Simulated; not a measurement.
# Li3Zn3P3, a composed functional: a self-consistent calculation at fixed positions

Program: an electronic-structure code (development build), plane waves with its own PAW datasets. The cell is a slab in vacuum. It was generated, and needn't be a real material.

## Input

Lengths are in Å, energies in eV and positions fractional. Keys for the starting density, mixing and convergence are left out.

```yaml
crystal:
  lattice:
    - [3.980544, 0.0, 0.0]
    - [-0.119564, -3.808301, 0.0]
    - [0.0, 0.0, 20.355908]
  atoms:
    - { symbol: Li, position: [0.659378, 0.111599, 0.105667] }
    - { symbol: Li, position: [0.168586, 0.617939, 0.248455] }
    - { symbol: Li, position: [0.680688, 0.143658, 0.379692] }
    - { symbol: Zn, position: [0.109196, 0.664291, 0.105201] }
    - { symbol: Zn, position: [0.656905, 0.210481, 0.250913] }
    - { symbol: Zn, position: [0.192937, 0.653749, 0.404581] }
    - { symbol: P, position: [0.162452, 0.123693, 0.038202] }
    - { symbol: P, position: [0.700364, 0.633906, 0.177938] }
    - { symbol: P, position: [0.192136, 0.118717, 0.325784] }
kpoints:
  mp_grid: { grid: [5, 5, 1], shift: [0.5, 0.5, 0.0] }
magnetization:
  spin_polarized: false
scf:
  occupations: { method: fermi_dirac, width: 0.0101 }
  lower_state_search: "off"
hamiltonian:
  pseudopotentials: { kind: paw }
  xc:
    exchange: { pbe: { weight: 1.0, kappa: 0.714, mu: 0.1231 } }
    correlation: lyp
basis:
  ecutwfc: 420
```

## Result

- Free energy: -12647.3647 eV per cell, -1405.2627 eV per atom (its zero depends on the PAW datasets)
- Energy extrapolated to zero smearing: -12647.3628 eV per cell
- Valence electrons: 60
- k-points at the start of the run: 13
- Spin: not polarised

Electrons near each atom are the smooth valence density's integral over a sphere (radii in Å: Li 1.40, Zn 1.40, P 1.39). The spheres may overlap, only waves up to 11 Å⁻¹ are summed, and the values aren't ionic charges.

| Atom | Electrons |
|---|---|
| Li 1 | 3.20 |
| Li 2 | 3.15 |
| Li 3 | 3.03 |
| Zn 4 | 11.66 |
| Zn 5 | 11.51 |
| Zn 6 | 11.12 |
| P 7 | 4.31 |
| P 8 | 4.80 |
| P 9 | 4.69 |

Long-wave Fourier components of the smooth valence density, as its integral over the cell times exp(-iG·r), in electrons:

| h k l | d, Å | Re | Im |
|---|---|---|---|
| 0 0 1 | 20.356 | 4.40 | -42.5 |
| 0 0 2 | 10.178 | -7.89 | -2.25 |
| 0 0 3 | 6.785 | 1.97 | -12.7 |
| 0 0 4 | 5.089 | -8.50 | -1.73 |
| 0 0 5 | 4.071 | 0.65 | -8.50 |
| 1 0 0 | 3.979 | 6.11 | -7.56 |
| 1 0 1 | 3.905 | 2.64 | 1.35 |
| 1 0 -1 | 3.905 | 4.16 | 4.07 |
| 0 1 0 | 3.808 | -4.45 | 3.44 |
| 0 1 1 | 3.743 | 0.49 | 2.80 |
| 0 1 -1 | 3.743 | 1.66 | -2.68 |
| 1 0 2 | 3.705 | 13.0 | -15.1 |
| 1 0 -2 | 3.705 | 2.78 | -9.03 |
| 0 1 2 | 3.567 | 1.24 | 11.5 |

This state isn't known to be the ground state.
